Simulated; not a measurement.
# B2Na6Cl6, a composed functional: a self-consistent calculation at fixed positions

Program: an electronic-structure code (development build), plane waves with its own PAW datasets. The cell is a known structure type with other elements put in, then strained and with its atoms displaced. It was generated, and needn't be a real material.

## Input

Lengths are in Å, energies in eV and positions fractional. Keys for the starting density, mixing and convergence are left out.

```yaml
crystal:
  lattice:
    - [-0.117513, 7.070117, 0.003628]
    - [6.101602, -3.639567, -0.03959]
    - [-2.006762, 3.565531, -7.623739]
  atoms:
    - { symbol: B, position: [0.923143, 0.759099, 0.751082] }
    - { symbol: B, position: [0.084734, 0.245885, 0.247134] }
    - { symbol: Na, position: [0.62024, 0.310511, 0.504714] }
    - { symbol: Na, position: [0.805497, 0.191241, 0.996108] }
    - { symbol: Na, position: [0.377076, 0.689939, 0.493946] }
    - { symbol: Na, position: [0.18264, 0.807089, 0.008818] }
    - { symbol: Cl, position: [0.643341, 0.751702, 0.752871] }
    - { symbol: Cl, position: [0.348181, 0.253148, 0.255136] }
    - { symbol: Na, position: [0.498587, 0.495741, 0.003333] }
    - { symbol: Na, position: [0.99828, 0.999951, 0.499513] }
    - { symbol: Cl, position: [0.196105, 0.009976, 0.744554] }
    - { symbol: Cl, position: [0.924385, 0.482714, 0.750867] }
    - { symbol: Cl, position: [0.801365, 0.98267, 0.252919] }
    - { symbol: Cl, position: [0.075179, 0.522795, 0.24937] }
kpoints:
  mp_grid: { grid: [3, 3, 3], shift: [0.0, 0.5, 0.0] }
magnetization:
  spin_polarized: false
scf:
  occupations: { method: fermi_dirac }
  lower_state_search: "off"
hamiltonian:
  pseudopotentials: { kind: paw }
  xc: { exchange: r2scan, correlation: pbesol }
total_charge: 2
basis:
  ecutwfc: 500
```

## Result

- Free energy: -15793.1473 eV per cell, -1128.0820 eV per atom (its zero depends on the PAW datasets)
- Energy extrapolated to zero smearing: -15793.0637 eV per cell
- Valence electrons: 100
- k-points at the start of the run: 14
- Spin: not polarised

Electrons near each atom are the smooth valence density's integral over a sphere (radii in Å: B 1.15, Na 1.40, Cl 1.28). The spheres may overlap, only waves up to 11 Å⁻¹ are summed, and the values aren't ionic charges.

| Atom | Electrons |
|---|---|
| B 1 | 2.95 |
| B 2 | 2.92 |
| Na 3 | 8.12 |
| Na 4 | 8.12 |
| Na 5 | 8.13 |
| Na 6 | 8.12 |
| Cl 7 | 6.27 |
| Cl 8 | 6.33 |
| Na 9 | 8.16 |
| Na 10 | 8.15 |
| Cl 11 | 6.35 |
| Cl 12 | 6.25 |
| Cl 13 | 6.29 |
| Cl 14 | 6.24 |

Long-wave Fourier components of the smooth valence density, as its integral over the cell times exp(-iG·r), in electrons:

| h k l | d, Å | Re | Im |
|---|---|---|---|
| 0 0 1 | 7.638 | -0.29 | -0.54 |
| 1 -1 1 | 5.965 | 6.29 | -0.65 |
| 0 1 0 | 5.862 | -0.05 | 0.30 |
| 1 0 0 | 5.805 | 6.07 | -0.11 |
| 1 -1 0 | 5.466 | 3.84 | -0.38 |
| 1 0 1 | 5.338 | -5.16 | 0.40 |
| 0 1 -1 | 5.310 | 7.86 | -0.27 |
| 1 -1 2 | 4.188 | -8.05 | -0.27 |
| 0 1 1 | 4.188 | -14.9 | 0.29 |
| 1 0 -1 | 4.133 | 7.24 | 0.44 |
| 0 0 2 | 3.819 | 12.9 | -0.32 |
| 1 -1 -1 | 3.698 | -13.8 | 0.07 |
| 1 0 2 | 3.656 | -13.9 | 0.02 |
| 0 1 -2 | 3.625 | -0.42 | -0.57 |

This state isn't known to be the ground state.
